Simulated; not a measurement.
# NaNbPb3, PBE +U with spin-orbit coupling: a self-consistent calculation at fixed positions

Program: an electronic-structure code (development build), plane waves with its own PAW datasets. The cell is a known structure type with other elements put in, at an estimated volume. It was generated, and needn't be a real material.

## Input

Lengths are in Å, energies in eV and positions fractional. Keys for the starting density, mixing and convergence are left out.

```yaml
crystal:
  lattice:
    - [5.05331, 0.0, 0.0]
    - [0.0, 5.05331, 0.0]
    - [0.0, 0.0, 5.05331]
  atoms:
    - { symbol: Na, position: [0.0, 0.0, 0.0] }
    - { symbol: Nb, position: [0.5, 0.5, 0.5] }
    - { symbol: Pb, position: [0.5, 0.5, 0.0] }
    - { symbol: Pb, position: [0.0, 0.5, 0.5] }
    - { symbol: Pb, position: [0.5, 0.0, 0.5] }
kpoints:
  mp_grid: { grid: [4, 4, 4], shift: [0.0, 0.0, 0.0] }
magnetization:
  noncollinear: true
  spin_orbit: true
scf:
  occupations: { method: fermi_dirac }
hamiltonian:
  pseudopotentials: { kind: paw_fr }
  xc: pbe
  hubbard:
    projectors: all-electron-ortho-atomic
    sites: [{ species: Nb, l: d, u_eff: 7.67 }]
basis:
  ecutwfc: 420
```

## Result

- Free energy: -41862.7796 eV per cell, -8372.5559 eV per atom (its zero depends on the PAW datasets)
- Energy extrapolated to zero smearing: -41862.7494 eV per cell
- Valence electrons: 64
- k-points at the start of the run: 10
- Spin: spinor wavefunctions, with every site's spin moment under 0.01 μB

Electrons near each atom are the smooth valence density's integral over a sphere (radii in Å: Na 1.40, Nb 1.40, Pb 1.40). The spheres may overlap, only waves up to 11 Å⁻¹ are summed, and the values aren't ionic charges.

| Atom | Electrons |
|---|---|
| Na 1 | 8.18 |
| Nb 2 | 12.11 |
| Pb 3 | 12.39 |
| Pb 4 | 12.39 |
| Pb 5 | 12.39 |

Eigenvalues of the Hubbard occupation matrices (spin and orbital together):

- Nb 2 4d: 0.22 0.22 0.22 0.22 0.67 0.67 0.67 0.67 0.71 0.71

Long-wave Fourier components of the smooth valence density, as its integral over the cell times exp(-iG·r), in electrons:

| h k l | d, Å | Re | Im |
|---|---|---|---|
| 0 0 1 | 5.053 | -13.4 | 0.00 |
| 0 1 0 | 5.053 | -13.4 | 0.00 |
| 1 0 0 | 5.053 | -13.4 | 0.00 |
| 0 1 1 | 3.573 | 6.38 | 0.00 |
| 0 1 -1 | 3.573 | 6.38 | 0.00 |
| 1 0 1 | 3.573 | 6.38 | 0.00 |
| 1 0 -1 | 3.573 | 6.38 | 0.00 |
| 1 1 0 | 3.573 | 6.38 | 0.00 |
| 1 -1 0 | 3.573 | 6.38 | 0.00 |
| 1 1 1 | 2.917 | 21.7 | 0.00 |
| 1 1 -1 | 2.917 | 21.7 | 0.00 |
| 1 -1 1 | 2.917 | 21.7 | 0.00 |
| 1 -1 -1 | 2.917 | 21.7 | 0.00 |
| 0 0 2 | 2.527 | 29.9 | 0.00 |

A later search on this cell and these settings reached a lower state, so the state above isn't the ground state.
